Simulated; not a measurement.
# CuLaO2Rh3Lu3, r2SCAN: a self-consistent calculation at fixed positions

Program: an electronic-structure code (development build), plane waves with its own PAW datasets. The cell is a stack of two films. It was generated, and needn't be a real material.

## Input

Lengths are in Å, energies in eV and positions fractional. Keys for the starting density, mixing and convergence are left out.

```yaml
crystal:
  lattice:
    - [3.628134, 0.006736, 0.000897]
    - [-0.010182, -5.478545, 0.004066]
    - [0.002611, -0.007831, 10.536079]
  atoms:
    - { symbol: Cu, position: [0.692699, 0.026817, 0.182546], spin: 1.0 }
    - { symbol: La, position: [0.194334, 0.530313, 0.172882] }
    - { symbol: O, position: [0.692685, 0.303486, 0.253064] }
    - { symbol: O, position: [0.696829, 0.745062, 0.106337] }
    - { symbol: Rh, position: [0.174535, 0.956953, 0.503975], spin: 1.0 }
    - { symbol: Rh, position: [0.200374, 0.453588, 0.686785], spin: 1.0 }
    - { symbol: Rh, position: [0.180704, 0.945399, 0.872513], spin: 1.0 }
    - { symbol: Lu, position: [0.685287, 0.440818, 0.50102] }
    - { symbol: Lu, position: [0.707476, 0.952728, 0.684363] }
    - { symbol: Lu, position: [0.704641, 0.441608, 0.869347] }
kpoints:
  mp_grid: { grid: [5, 4, 2], shift: [0.0, 0.5, 0.0] }
magnetization:
  spin_polarized: true
scf:
  occupations: { method: gaussian, width: 0.2193 }
hamiltonian:
  pseudopotentials: { kind: paw }
  xc: r2scan
basis:
  ecutwfc: 500
```

## Result

- Free energy: -77514.4748 eV per cell, -7751.4475 eV per atom (its zero depends on the PAW datasets)
- Energy extrapolated to zero smearing: -77514.4168 eV per cell
- Valence electrons: 168
- k-points at the start of the run: 20
- Spin: collinear, with every site's spin moment under 0.01 μB

Electrons near each atom are the smooth valence density's integral over a sphere (radii in Å: Cu 1.40, La 1.40, O 0.95, Rh 1.40, Lu 1.40). The spheres may overlap, only waves up to 11 Å⁻¹ are summed, and the values aren't ionic charges.

| Atom | Electrons |
|---|---|
| Cu 1 | 19.70 |
| La 2 | 8.39 |
| O 3 | 5.81 |
| O 4 | 5.79 |
| Rh 5 | 16.16 |
| Rh 6 | 16.38 |
| Rh 7 | 16.10 |
| Lu 8 | 22.86 |
| Lu 9 | 23.13 |
| Lu 10 | 22.89 |

Long-wave Fourier components of the smooth valence density, as its integral over the cell times exp(-iG·r), in electrons:

| h k l | d, Å | Re | Im |
|---|---|---|---|
| 0 0 1 | 10.536 | -11.8 | 31.8 |
| 0 1 0 | 5.479 | 1.87 | -5.76 |
| 0 0 2 | 5.268 | -10.8 | -15.6 |
| 0 1 1 | 4.864 | -0.54 | -0.70 |
| 0 1 -1 | 4.858 | 5.51 | 10.6 |
| 0 1 2 | 3.800 | -6.16 | -15.8 |
| 0 1 -2 | 3.795 | -22.7 | 21.0 |
| 1 0 0 | 3.628 | -10.2 | 38.8 |
| 0 0 3 | 3.512 | -47.2 | 16.2 |
| 1 0 1 | 3.431 | 5.28 | 7.71 |
| 1 0 -1 | 3.430 | -5.90 | -2.27 |
| 1 -1 0 | 3.030 | -5.92 | -13.0 |
| 1 1 0 | 3.020 | 18.9 | -1.19 |
| 1 0 2 | 2.989 | 11.9 | -4.23 |

This state isn't known to be the ground state.
